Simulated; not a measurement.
# HfMg4Si3, RPBE: a self-consistent calculation at fixed positions

Program: an electronic-structure code (development build), plane waves with its own PAW datasets. The cell is a known structure type with other elements put in, then strained and with its atoms displaced. It was generated, and needn't be a real material.

## Input

Lengths are in Å, energies in eV and positions fractional. Keys for the starting density, mixing and convergence are left out.

```yaml
crystal:
  lattice:
    - [4.380923, -0.021185, 0.035466]
    - [-0.021185, 4.363097, -0.021953]
    - [0.066256, -0.041012, 8.149336]
  atoms:
    - { symbol: Hf, position: [0.976273, 0.007274, 0.009146] }
    - { symbol: Mg, position: [0.028986, 0.513943, 0.315891] }
    - { symbol: Mg, position: [0.48902, 0.001175, 0.315546] }
    - { symbol: Mg, position: [0.003007, 0.511626, 0.677626] }
    - { symbol: Mg, position: [0.483659, 0.002812, 0.676752] }
    - { symbol: Si, position: [0.004127, 0.981505, 0.499093] }
    - { symbol: Si, position: [0.505979, 0.498334, 0.160199] }
    - { symbol: Si, position: [0.478811, 0.481526, 0.861049] }
kpoints:
  mp_grid: { grid: [4, 4, 3], shift: [0.0, 0.5, 0.0] }
magnetization:
  spin_polarized: false
scf:
  occupations: { method: methfessel_paxton, width: 0.025 }
  lower_state_search: "off"
hamiltonian:
  pseudopotentials: { kind: paw }
  xc: rpbe
basis:
  ecutwfc: 420
```

## Result

- Free energy: -25355.7529 eV per cell, -3169.4691 eV per atom (its zero depends on the PAW datasets)
- Energy extrapolated to zero smearing: -25355.7527 eV per cell
- Valence electrons: 78
- k-points at the start of the run: 24
- Spin: not polarised

Electrons near each atom are the smooth valence density's integral over a sphere (radii in Å: Hf 1.40, Mg 1.40, Si 1.40). The spheres may overlap, only waves up to 11 Å⁻¹ are summed, and the values aren't ionic charges.

| Atom | Electrons |
|---|---|
| Hf 1 | 23.57 |
| Mg 2 | 9.23 |
| Mg 3 | 9.21 |
| Mg 4 | 9.12 |
| Mg 5 | 9.12 |
| Si 6 | 3.52 |
| Si 7 | 3.44 |
| Si 8 | 3.33 |

Long-wave Fourier components of the smooth valence density, as its integral over the cell times exp(-iG·r), in electrons:

| h k l | d, Å | Re | Im |
|---|---|---|---|
| 0 0 1 | 8.148 | 9.03 | -2.05 |
| 1 0 0 | 4.380 | 18.5 | -0.23 |
| 0 1 0 | 4.363 | 18.8 | 0.15 |
| 0 0 2 | 4.074 | 0.23 | -3.05 |
| 1 0 1 | 3.884 | 15.0 | 3.32 |
| 0 1 -1 | 3.862 | 15.3 | -0.75 |
| 1 0 -1 | 3.832 | 16.0 | 4.90 |
| 0 1 1 | 3.830 | 15.9 | -2.77 |
| 1 -1 0 | 3.106 | -7.72 | 2.09 |
| 1 1 0 | 3.076 | -7.39 | 3.73 |
| 1 0 2 | 3.007 | 19.9 | 2.20 |
| 0 1 -2 | 2.993 | 19.0 | 0.89 |
| 0 1 2 | 2.963 | 18.6 | -3.33 |
| 1 0 -2 | 2.959 | 17.4 | 6.30 |

This state isn't known to be the ground state.
